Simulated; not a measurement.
# Yb4In2Ge4, PBE: a self-consistent calculation at fixed positions

Program: an electronic-structure code (development build), plane waves with its own PAW datasets. The cell is strained, with displaced atoms. It was generated, and needn't be a real material.

## Input

Lengths are in Å, energies in eV and positions fractional. Keys for the starting density, mixing and convergence are left out.

```yaml
crystal:
  lattice:
    - [7.310441, -0.216103, 0.015982]
    - [-0.216103, 7.175916, 0.123296]
    - [0.009553, 0.073695, 4.375006]
  atoms:
    - { symbol: Yb, position: [0.183754, 0.679802, 0.462538] }
    - { symbol: Yb, position: [0.325079, 0.172069, 0.4982] }
    - { symbol: Yb, position: [0.833704, 0.322379, 0.497706] }
    - { symbol: Yb, position: [0.664618, 0.832211, 0.484706] }
    - { symbol: In, position: [0.996741, 4.8e-05, 0.042309] }
    - { symbol: In, position: [0.485632, 0.500365, 0.00254] }
    - { symbol: Ge, position: [0.38011, 0.87914, 0.006326] }
    - { symbol: Ge, position: [0.124678, 0.36582, 0.036707] }
    - { symbol: Ge, position: [0.636083, 0.127334, 0.02838] }
    - { symbol: Ge, position: [0.896217, 0.635589, 0.001355] }
kpoints:
  mp_grid: { grid: [3, 3, 4], shift: [0.5, 0.5, 0.5] }
magnetization:
  spin_polarized: false
scf:
  occupations: { method: fermi_dirac }
  lower_state_search: "off"
hamiltonian:
  pseudopotentials: { kind: paw }
  xc: pbe
basis:
  ecutwfc: 420
```

## Result

- Free energy: -83561.1791 eV per cell, -8356.1179 eV per atom (its zero depends on the PAW datasets)
- Energy extrapolated to zero smearing: -83560.9758 eV per cell
- Valence electrons: 178
- k-points at the start of the run: 18
- Spin: not polarised

Electrons near each atom are the smooth valence density's integral over a sphere (radii in Å: Yb 1.40, In 1.40, Ge 1.40). The spheres may overlap, only waves up to 11 Å⁻¹ are summed, and the values aren't ionic charges.

| Atom | Electrons |
|---|---|
| Yb 1 | 22.09 |
| Yb 2 | 22.05 |
| Yb 3 | 22.06 |
| Yb 4 | 22.05 |
| In 5 | 11.53 |
| In 6 | 11.45 |
| Ge 7 | 13.08 |
| Ge 8 | 13.06 |
| Ge 9 | 13.07 |
| Ge 10 | 12.98 |

Long-wave Fourier components of the smooth valence density, as its integral over the cell times exp(-iG·r), in electrons:

| h k l | d, Å | Re | Im |
|---|---|---|---|
| 1 0 0 | 7.301 | 0.26 | -2.98 |
| 0 1 0 | 7.163 | 3.44 | -0.42 |
| 1 -1 0 | 5.273 | -22.6 | 4.96 |
| 1 1 0 | 4.967 | -18.8 | 0.47 |
| 0 0 1 | 4.373 | -12.9 | -15.0 |
| 0 1 1 | 3.791 | 0.99 | -0.43 |
| 1 0 1 | 3.761 | -0.75 | -3.10 |
| 1 0 -1 | 3.742 | 5.03 | 3.60 |
| 0 1 -1 | 3.677 | -3.28 | 1.92 |
| 2 0 0 | 3.650 | -21.1 | 2.73 |
| 0 2 0 | 3.582 | -26.8 | 0.80 |
| 1 -1 -1 | 3.401 | 7.72 | -4.40 |
| 2 -1 0 | 3.334 | -23.6 | -5.04 |
| 1 -1 1 | 3.332 | 15.3 | 2.03 |

This state isn't known to be the ground state.
